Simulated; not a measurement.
# LuPd, PBE +U with spin-orbit coupling: a self-consistent calculation at fixed positions

Program: an electronic-structure code (development build), plane waves with its own PAW datasets. The cell is strained, with displaced atoms. It was generated, and needn't be a real material.

## Input

Lengths are in Å, energies in eV and positions fractional. Keys for the starting density, mixing and convergence are left out.

```yaml
crystal:
  lattice:
    - [3.354942, -0.01423, -0.000689]
    - [-0.01423, 3.363023, -0.04259]
    - [-0.000689, -0.04259, 3.377829]
  atoms:
    - { symbol: Lu, position: [0.014837, 0.982823, 0.022977] }
    - { symbol: Pd, position: [0.524194, 0.512195, 0.498252], spin: 1, spin_axis: [0.52088, 0.70609, 0.47972] }
kpoints:
  mp_grid: { grid: [5, 5, 5], shift: [0.5, 0.0, 0.5] }
magnetization:
  noncollinear: true
  spin_orbit: true
scf:
  occupations: { method: cold, width: 0.0788 }
hamiltonian:
  pseudopotentials: { kind: paw_fr }
  xc: pbe
  hubbard:
    projectors: all-electron-ortho-atomic
    sites: [{ species: Pd, l: d, u: 4.72, j: 0.93 }]
basis:
  ecutwfc: 420
```

## Result

- Free energy: -21725.0240 eV per cell, -10862.5120 eV per atom (its zero depends on the PAW datasets)
- Energy extrapolated to zero smearing: -21725.0234 eV per cell
- Valence electrons: 43
- k-points at the start of the run: 125
- Spin: spinor wavefunctions, with every site's spin moment under 0.01 μB

Electrons near each atom are the smooth valence density's integral over a sphere (radii in Å: Lu 1.40, Pd 1.40). The spheres may overlap, only waves up to 11 Å⁻¹ are summed, and the values aren't ionic charges.

| Atom | Electrons |
|---|---|
| Lu 1 | 22.96 |
| Pd 2 | 17.51 |

Eigenvalues of the Hubbard occupation matrices (spin and orbital together):

- Pd 2 4d: 0.93 0.93 0.93 0.93 0.94 0.94 0.95 0.95 0.95 0.95

Long-wave Fourier components of the smooth valence density, as its integral over the cell times exp(-iG·r), in electrons:

| h k l | d, Å | Re | Im |
|---|---|---|---|
| 0 0 1 | 3.377 | 5.32 | -2.78 |
| 0 1 0 | 3.362 | 5.44 | 2.95 |
| 1 0 0 | 3.355 | 5.57 | 0.23 |
| 0 1 -1 | 2.413 | 23.8 | 2.87 |
| 1 -1 0 | 2.385 | 23.7 | -3.64 |
| 1 0 -1 | 2.381 | 23.9 | -0.77 |
| 1 0 1 | 2.379 | 23.5 | -4.76 |
| 1 1 0 | 2.365 | 23.6 | -1.89 |
| 0 1 1 | 2.353 | 23.7 | -1.13 |
| 1 -1 1 | 1.964 | 4.53 | -3.73 |
| 1 1 -1 | 1.954 | 5.29 | 3.62 |
| 1 -1 -1 | 1.932 | 5.22 | -0.09 |
| 1 1 1 | 1.921 | 5.26 | -0.08 |
| 0 0 2 | 1.688 | 15.3 | -2.78 |

This state isn't known to be the ground state.
